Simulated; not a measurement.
# In4Au4, a composed functional: a self-consistent calculation at fixed positions

Program: an electronic-structure code (development build), plane waves with its own PAW datasets. The cell is a slab in vacuum. It was generated, and needn't be a real material.

## Input

Lengths are in Å, energies in eV and positions fractional. Keys for the starting density, mixing and convergence are left out.

```yaml
crystal:
  lattice:
    - [4.148976, 0.0, 0.0]
    - [2.159961, 5.567735, 0.0]
    - [0.0, 0.0, 20.057658]
  atoms:
    - { symbol: In, position: [0.399668, 0.200757, 0.052896] }
    - { symbol: In, position: [0.392398, 0.197003, 0.259919] }
    - { symbol: In, position: [0.592762, 0.799567, 0.160073] }
    - { symbol: In, position: [0.579971, 0.8078, 0.365754] }
    - { symbol: Au, position: [0.127245, 0.729206, 0.046648] }
    - { symbol: Au, position: [0.119279, 0.711356, 0.258619] }
    - { symbol: Au, position: [0.845823, 0.280408, 0.161368] }
    - { symbol: Au, position: [0.85601, 0.298664, 0.368763] }
kpoints:
  mp_grid: { grid: [5, 3, 1], shift: [0.5, 0.5, 0.0] }
magnetization:
  spin_polarized: false
scf:
  occupations: { method: fermi_dirac, width: 0.138 }
  lower_state_search: "off"
hamiltonian:
  pseudopotentials: { kind: paw }
  xc:
    exchange: { pbe: { weight: 1.0, kappa: 1.168, mu: 0.2284 } }
    correlation: lyp
basis:
  ecutwfc: 420
```

## Result

- Free energy: -75063.7202 eV per cell, -9382.9650 eV per atom (its zero depends on the PAW datasets)
- Energy extrapolated to zero smearing: -75063.5917 eV per cell
- Valence electrons: 128
- k-points at the start of the run: 8
- Spin: not polarised

Electrons near each atom are the smooth valence density's integral over a sphere (radii in Å: In 1.40, Au 1.40). The spheres may overlap, only waves up to 11 Å⁻¹ are summed, and the values aren't ionic charges.

| Atom | Electrons |
|---|---|
| In 1 | 11.30 |
| In 2 | 11.42 |
| In 3 | 11.40 |
| In 4 | 11.32 |
| Au 5 | 17.69 |
| Au 6 | 17.81 |
| Au 7 | 17.80 |
| Au 8 | 17.71 |

Long-wave Fourier components of the smooth valence density, as its integral over the cell times exp(-iG·r), in electrons:

| h k l | d, Å | Re | Im |
|---|---|---|---|
| 0 0 1 | 20.058 | 23.8 | -91.1 |
| 0 0 2 | 10.029 | -21.4 | -11.2 |
| 0 0 3 | 6.686 | 16.4 | -14.9 |
| 0 1 0 | 5.568 | -0.28 | 0.33 |
| 0 1 1 | 5.365 | 0.04 | 7.29 |
| 0 1 -1 | 5.365 | 3.86 | 6.03 |
| 0 0 4 | 5.014 | -7.86 | -14.9 |
| 0 1 2 | 4.868 | 3.70 | 0.43 |
| 0 1 -2 | 4.868 | -1.57 | 4.57 |
| 0 1 3 | 4.279 | -6.09 | 6.11 |
| 0 1 -3 | 4.279 | 5.10 | 7.40 |
| 0 0 5 | 4.011 | 14.2 | -3.80 |
| 1 1 0 | 3.907 | 4.42 | 0.32 |
| 1 0 0 | 3.868 | 6.90 | 1.33 |

This state isn't known to be the ground state.
